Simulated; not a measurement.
# Ge4Li4Al4, r2SCAN: a self-consistent calculation at fixed positions

Program: an electronic-structure code (development build), plane waves with its own PAW datasets. The cell is disordered. It was generated, and needn't be a real material.

## Input

Lengths are in Å, energies in eV and positions fractional. Keys for the starting density, mixing and convergence are left out.

```yaml
crystal:
  lattice:
    - [5.489045, -0.197058, 2.200785]
    - [0.208547, 6.981299, -0.265139]
    - [-4.109733, 0.227344, 4.337762]
  atoms:
    - { symbol: Ge, position: [0.264842, 0.20794, 0.748779] }
    - { symbol: Ge, position: [0.871223, 0.034234, 0.780175] }
    - { symbol: Ge, position: [0.770549, 0.686262, 0.48106] }
    - { symbol: Ge, position: [0.851403, 0.415406, 0.812339] }
    - { symbol: Li, position: [0.201079, 0.67424, 0.108471] }
    - { symbol: Li, position: [0.389962, 0.520075, 0.56026] }
    - { symbol: Li, position: [0.962721, 0.961757, 0.252327] }
    - { symbol: Li, position: [0.763319, 0.293738, 0.352094] }
    - { symbol: Al, position: [0.459147, 0.973275, 0.398135] }
    - { symbol: Al, position: [0.217952, 0.832818, 0.703222] }
    - { symbol: Al, position: [0.636772, 0.680651, 0.00269] }
    - { symbol: Al, position: [0.229729, 0.281577, 0.171568] }
kpoints:
  mp_grid: { grid: [4, 3, 3], shift: [0.5, 0.0, 0.0] }
magnetization:
  spin_polarized: false
scf:
  occupations: { method: fermi_dirac, width: 0.0157 }
  lower_state_search: "off"
hamiltonian:
  pseudopotentials: { kind: paw }
  xc: r2scan
basis:
  ecutwfc: 500
```

## Result

- Free energy: -20192.4591 eV per cell, -1682.7049 eV per atom (its zero depends on the PAW datasets)
- Energy extrapolated to zero smearing: -20192.4564 eV per cell
- Valence electrons: 80
- k-points at the start of the run: 18
- Spin: not polarised

Electrons near each atom are the smooth valence density's integral over a sphere (radii in Å: Ge 1.40, Li 1.40, Al 1.40). The spheres may overlap, only waves up to 11 Å⁻¹ are summed, and the values aren't ionic charges.

| Atom | Electrons |
|---|---|
| Ge 1 | 12.81 |
| Ge 2 | 12.89 |
| Ge 3 | 12.93 |
| Ge 4 | 12.89 |
| Li 5 | 2.66 |
| Li 6 | 2.79 |
| Li 7 | 2.74 |
| Li 8 | 2.56 |
| Al 9 | 1.96 |
| Al 10 | 2.07 |
| Al 11 | 1.88 |
| Al 12 | 1.97 |

Long-wave Fourier components of the smooth valence density, as the integral over the cell of the density times exp(-iG·r), in electrons:

| h k l | d, Å | Re | Im |
|---|---|---|---|
| 0 1 0 | 6.987 | -0.23 | -6.96 |
| 0 0 1 | 5.557 | -6.50 | 28.3 |
| 1 0 0 | 5.498 | 15.3 | 15.0 |
| 1 0 -1 | 4.921 | 7.71 | -17.7 |
| 0 1 -1 | 4.389 | -15.6 | -14.1 |
| 1 -1 0 | 4.374 | 15.8 | -3.25 |
| 0 1 1 | 4.310 | 20.3 | -6.85 |
| 1 1 0 | 4.269 | -8.40 | -9.05 |
| 1 -1 -1 | 4.035 | -9.60 | -0.05 |
| 1 1 -1 | 4.012 | 3.14 | 2.71 |
| 0 2 0 | 3.493 | -1.77 | -7.44 |
| 1 0 1 | 3.340 | 1.89 | 2.59 |
| 1 -1 1 | 3.045 | -13.4 | 10.0 |
| 1 -2 0 | 2.983 | 12.1 | 7.89 |

This state isn't known to be the ground state.
